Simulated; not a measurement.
# YS2Rb, r2SCAN0: a self-consistent calculation at fixed positions

Program: an electronic-structure code (development build), plane waves with its own PAW datasets. The cell is a known structure type with other elements put in, then strained and with its atoms displaced. It was generated, and needn't be a real material.

## Input

Lengths are in Å, energies in eV and positions fractional. Keys for the starting density, mixing and convergence are left out.

```yaml
crystal:
  lattice:
    - [2.024471, 3.525508, 0.003891]
    - [-2.022132, 3.524157, -0.007127]
    - [0.019503, -2.353327, 7.45831]
  atoms:
    - { symbol: "Y", position: [0.551451, 0.458516, 0.516629] }
    - { symbol: S, position: [0.239353, 0.176166, 0.678141] }
    - { symbol: S, position: [0.80432, 0.778207, 0.313995] }
    - { symbol: Rb, position: [0.015435, 0.028127, 0.012001] }
kpoints:
  mp_grid: { grid: [3, 3, 2], shift: [0, 0, 0] }
magnetization:
  spin_polarized: false
scf:
  occupations: { method: fermi_dirac }
hamiltonian:
  pseudopotentials: { kind: paw }
  xc: r2scan0
basis:
  ecutwfc: 500
```

## Result

The hybrid ran on the mesh above. Its free energy and density were then corrected to a 5×5×3 mesh, by adding the change that an r2SCAN run showed between the two meshes.

- Free energy: -8956.7318 eV per cell, -2239.1830 eV per atom (its zero depends on the PAW datasets)
- Valence electrons: 32
- k-points at the start of the run: 10
- Spin: not polarised

Electrons near each atom are the smooth valence density's integral over a sphere (radii in Å: Y 1.40, S 1.32, Rb 1.40). The spheres may overlap, only waves up to 11 Å⁻¹ are summed, and the values aren't ionic charges.

| Atom | Electrons |
|---|---|
| Y 1 | 8.85 |
| S 2 | 5.53 |
| S 3 | 5.44 |
| Rb 4 | 7.48 |

Long-wave Fourier components of the smooth valence density, as the integral over the cell of the density times exp(-iG·r), in electrons:

| h k l | d, Å | Re | Im |
|---|---|---|---|
| 0 0 1 | 7.457 | -6.18 | 0.23 |
| 0 0 2 | 3.729 | 6.59 | -2.35 |
| 1 1 -1 | 3.482 | -1.84 | -1.21 |
| 1 0 0 | 3.470 | 0.61 | 1.24 |
| 0 1 0 | 3.463 | 1.22 | -2.11 |
| 1 1 0 | 3.361 | 4.81 | -1.69 |
| 0 1 -1 | 3.353 | 3.77 | 0.84 |
| 1 0 -1 | 3.345 | 4.20 | -0.38 |
| 1 1 -2 | 2.983 | 14.4 | 0.01 |
| 1 0 1 | 2.979 | 13.1 | -3.30 |
| 0 1 1 | 2.965 | 12.9 | 0.44 |
| 0 1 -2 | 2.768 | 1.84 | -2.06 |
| 1 1 1 | 2.768 | 2.58 | -0.37 |
| 1 0 -2 | 2.756 | 1.73 | 0.24 |

This state isn't known to be the ground state.
